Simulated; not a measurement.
# BiF3Cs, r2SCAN with spin-orbit coupling: a self-consistent calculation at fixed positions

Program: an electronic-structure code (development build), plane waves with its own PAW datasets. The cell is a known structure type with other elements put in, then strained and with its atoms displaced. It was generated, and needn't be a real material.

## Input

Lengths are in Å, energies in eV and positions fractional. Keys for the starting density, mixing and convergence are left out.

```yaml
crystal:
  lattice:
    - [4.761892, 0.082625, -0.120172]
    - [0.082625, 4.663141, 0.048195]
    - [-0.120172, 0.048195, 4.836829]
  atoms:
    - { symbol: Bi, position: [0.988947, 0.028598, 0.007552] }
    - { symbol: F, position: [0.542443, 0.017312, 0.017154] }
    - { symbol: F, position: [0.018724, 0.541091, 0.056121] }
    - { symbol: F, position: [0.003084, 0.99624, 0.49182] }
    - { symbol: Cs, position: [0.465296, 0.536816, 0.510701] }
kpoints:
  mp_grid: { grid: [4, 4, 4], shift: [0.0, 0.0, 0.0] }
magnetization:
  noncollinear: true
  spin_orbit: true
scf:
  occupations: { method: fermi_dirac }
hamiltonian:
  pseudopotentials: { kind: paw_fr }
  xc: r2scan
basis:
  ecutwfc: 500
```

## Result

- Free energy: -20482.1630 eV per cell, -4096.4326 eV per atom (its zero depends on the PAW datasets)
- Energy extrapolated to zero smearing: -20482.1415 eV per cell
- Valence electrons: 45
- k-points at the start of the run: 36
- Spin: spinor wavefunctions, with every site's spin moment under 0.01 μB

Electrons near each atom are the smooth valence density's integral over a sphere (radii in Å: Bi 1.40, F 0.96, Cs 1.40). The spheres may overlap, only waves up to 11 Å⁻¹ are summed, and the values aren't ionic charges.

| Atom | Electrons |
|---|---|
| Bi 1 | 12.76 |
| F 2 | 6.72 |
| F 3 | 6.71 |
| F 4 | 6.69 |
| Cs 5 | 6.68 |

Long-wave Fourier components of the smooth valence density, as its integral over the cell times exp(-iG·r), in electrons:

| h k l | d, Å | Re | Im |
|---|---|---|---|
| 0 0 1 | 4.831 | 11.6 | -3.41 |
| 1 0 0 | 4.755 | 12.4 | 0.34 |
| 0 1 0 | 4.660 | 12.2 | 0.36 |
| 1 0 -1 | 3.478 | 6.72 | 4.81 |
| 0 1 1 | 3.391 | 7.25 | -1.42 |
| 1 1 0 | 3.390 | 7.50 | 3.23 |
| 0 1 -1 | 3.318 | 6.36 | -2.17 |
| 1 0 1 | 3.306 | 6.13 | 0.00 |
| 1 -1 0 | 3.270 | 5.84 | 3.46 |
| 1 1 -1 | 2.802 | -11.0 | 1.09 |
| 1 -1 -1 | 2.773 | -10.4 | -0.89 |
| 1 1 1 | 2.749 | -9.18 | 4.69 |
| 1 -1 1 | 2.647 | -10.4 | 2.94 |
| 0 0 2 | 2.416 | 20.8 | -4.38 |

This state isn't known to be the ground state.
